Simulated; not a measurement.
# Zn2Al4O8, r2SCAN: a self-consistent calculation at fixed positions

Program: an electronic-structure code (development build), plane waves with its own PAW datasets. The cell matches entry 9006200 of the Crystallography Open Database, at 1.046 times its volume per atom.

## Input

Lengths are in Å, energies in eV and positions fractional. Keys for the starting density, mixing and convergence are left out.

```yaml
crystal:
  lattice:
    - [0.0, 4.104083, 4.104083]
    - [4.104083, 0.0, 4.104083]
    - [4.104083, 4.104083, 0.0]
  atoms:
    - { symbol: Zn, position: [0.125, 0.125, 0.125] }
    - { symbol: Zn, position: [0.875, 0.875, 0.875] }
    - { symbol: Al, position: [0.5, 0.5, 0.5] }
    - { symbol: Al, position: [0.0, 0.5, 0.5] }
    - { symbol: Al, position: [0.5, 0.5, 0.0] }
    - { symbol: Al, position: [0.5, 0.0, 0.5] }
    - { symbol: O, position: [0.2637, 0.2637, 0.2637] }
    - { symbol: O, position: [0.2911, 0.7363, 0.7363] }
    - { symbol: O, position: [0.2637, 0.2637, 0.7089] }
    - { symbol: O, position: [0.7363, 0.2911, 0.7363] }
    - { symbol: O, position: [0.7089, 0.2637, 0.2637] }
    - { symbol: O, position: [0.7363, 0.7363, 0.7363] }
    - { symbol: O, position: [0.2637, 0.7089, 0.2637] }
    - { symbol: O, position: [0.7363, 0.7363, 0.2911] }
kpoints:
  mp_grid: { grid: [4, 4, 4], shift: [0.0, 0.0, 0.0] }
magnetization:
  spin_polarized: false
scf:
  occupations: { method: fermi_dirac }
  lower_state_search: "off"
hamiltonian:
  pseudopotentials: { kind: paw }
  xc: r2scan
basis:
  ecutwfc: 500
```

## Result

- Free energy: -13381.1903 eV per cell, -955.7993 eV per atom (its zero depends on the PAW datasets)
- Energy extrapolated to zero smearing: -13381.1903 eV per cell
- Valence electrons: 84
- k-points at the start of the run: 8
- Spin: not polarised

Electrons near each atom are the smooth valence density's integral over a sphere (radii in Å: Zn 1.40, Al 1.40, O 0.95). The spheres may overlap, only waves up to 11 Å⁻¹ are summed, and the values aren't ionic charges.

| Atom | Electrons |
|---|---|
| Zn 1 | 11.76 |
| Zn 2 | 11.76 |
| Al 3 | 3.49 |
| Al 4 | 3.49 |
| Al 5 | 3.49 |
| Al 6 | 3.49 |
| O 7 | 5.87 |
| O 8 | 5.87 |
| O 9 | 5.87 |
| O 10 | 5.87 |
| O 11 | 5.87 |
| O 12 | 5.87 |
| O 13 | 5.87 |
| O 14 | 5.87 |

Long-wave Fourier components of the smooth valence density, as its integral over the cell times exp(-iG·r), in electrons:

| h k l | d, Å | Re | Im |
|---|---|---|---|
| 0 0 1 | 4.739 | 5.82 | 0.00 |
| 0 1 0 | 4.739 | 5.82 | 0.00 |
| 1 0 0 | 4.739 | 5.82 | 0.00 |
| 1 1 1 | 4.739 | -5.82 | 0.00 |
| 0 1 -1 | 2.902 | 17.6 | 0.00 |
| 1 0 -1 | 2.902 | 17.6 | 0.00 |
| 1 1 2 | 2.902 | -17.6 | 0.00 |
| 1 2 1 | 2.902 | -17.6 | 0.00 |
| 1 -1 0 | 2.902 | 17.6 | 0.00 |
| 2 1 1 | 2.902 | -17.6 | 0.00 |
| 0 1 2 | 2.475 | -9.50 | 0.00 |
| 0 2 1 | 2.475 | -9.50 | 0.00 |
| 1 0 2 | 2.475 | -9.50 | 0.00 |
| 1 1 -1 | 2.475 | 9.50 | 0.00 |

This state isn't known to be the ground state.
